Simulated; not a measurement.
# PbI5, a composed functional: a self-consistent calculation at fixed positions

Program: an electronic-structure code (development build), plane waves with its own PAW datasets. The system is an isolated atom, molecule or cluster in a periodic box.

## Input

Lengths are in Å, energies in eV and positions fractional. Keys for the starting density, mixing and convergence are left out.

```yaml
crystal:
  lattice:
    - [14.653934, 0.0, 0.0]
    - [0.0, 13.378382, 0.0]
    - [0.0, 0.0, 14.135744]
  atoms:
    - { symbol: Pb, position: [0.500210105, 0.450257138, 0.503632827] }
    - { symbol: I, position: [0.320317522, 0.410040652, 0.387859194] }
    - { symbol: I, position: [0.526274614, 0.64914204, 0.394616502] }
    - { symbol: I, position: [0.597446478, 0.35085796, 0.332059761] }
    - { symbol: I, position: [0.679682478, 0.487444317, 0.603079549] }
    - { symbol: I, position: [0.402777796, 0.553156595, 0.667940239] }
kpoints:
  mp_grid: { grid: [1, 1, 1], shift: [0.0, 0.0, 0.0] }
magnetization:
  spin_polarized: false
scf:
  occupations: { method: fermi_dirac }
  lower_state_search: "off"
hamiltonian:
  pseudopotentials: { kind: paw }
  xc:
    exchange: { pbe: { weight: 1.0, kappa: 1.132, mu: 0.2547 } }
    correlation: { pbe: { weight: 1.0, beta: 0.0411 } }
basis:
  ecutwfc: 420
```

## Result

- Free energy: -49821.1775 eV per cell, -8303.5296 eV per atom (its zero depends on the PAW datasets)
- Energy extrapolated to zero smearing: -49820.9148 eV per cell
- Valence electrons: 99
- k-points at the start of the run: 1
- Spin: not polarised

Electrons near each atom are the smooth valence density's integral over a sphere (radii in Å: Pb 1.40, I 1.40). The spheres may overlap, only waves up to 11 Å⁻¹ are summed, and the values aren't ionic charges.

| Atom | Electrons |
|---|---|
| Pb 1 | 11.80 |
| I 2 | 14.96 |
| I 3 | 14.97 |
| I 4 | 14.97 |
| I 5 | 14.98 |
| I 6 | 14.98 |

Long-wave Fourier components of the smooth valence density, as its integral over the cell times exp(-iG·r), in electrons:

| h k l | d, Å | Re | Im |
|---|---|---|---|
| 1 0 0 | 14.654 | -71.1 | 2.76 |
| 0 0 1 | 14.136 | -68.5 | -10.6 |
| 0 1 0 | 13.378 | -78.2 | -8.77 |
| 1 0 1 | 10.174 | 48.7 | 7.16 |
| 1 0 -1 | 10.174 | 49.7 | -12.4 |
| 1 1 0 | 9.880 | 56.2 | 1.08 |
| 1 -1 0 | 9.880 | 52.8 | -2.19 |
| 0 1 1 | 9.717 | 42.3 | 4.81 |
| 0 1 -1 | 9.717 | 67.5 | 5.25 |
| 1 1 1 | 8.098 | -26.6 | 3.73 |
| 1 1 -1 | 8.098 | -47.1 | -0.37 |
| 1 -1 1 | 8.098 | -43.5 | -2.24 |
| 1 -1 -1 | 8.098 | -36.1 | 6.07 |
| 2 0 0 | 7.327 | 17.6 | -5.03 |

This state isn't known to be the ground state.
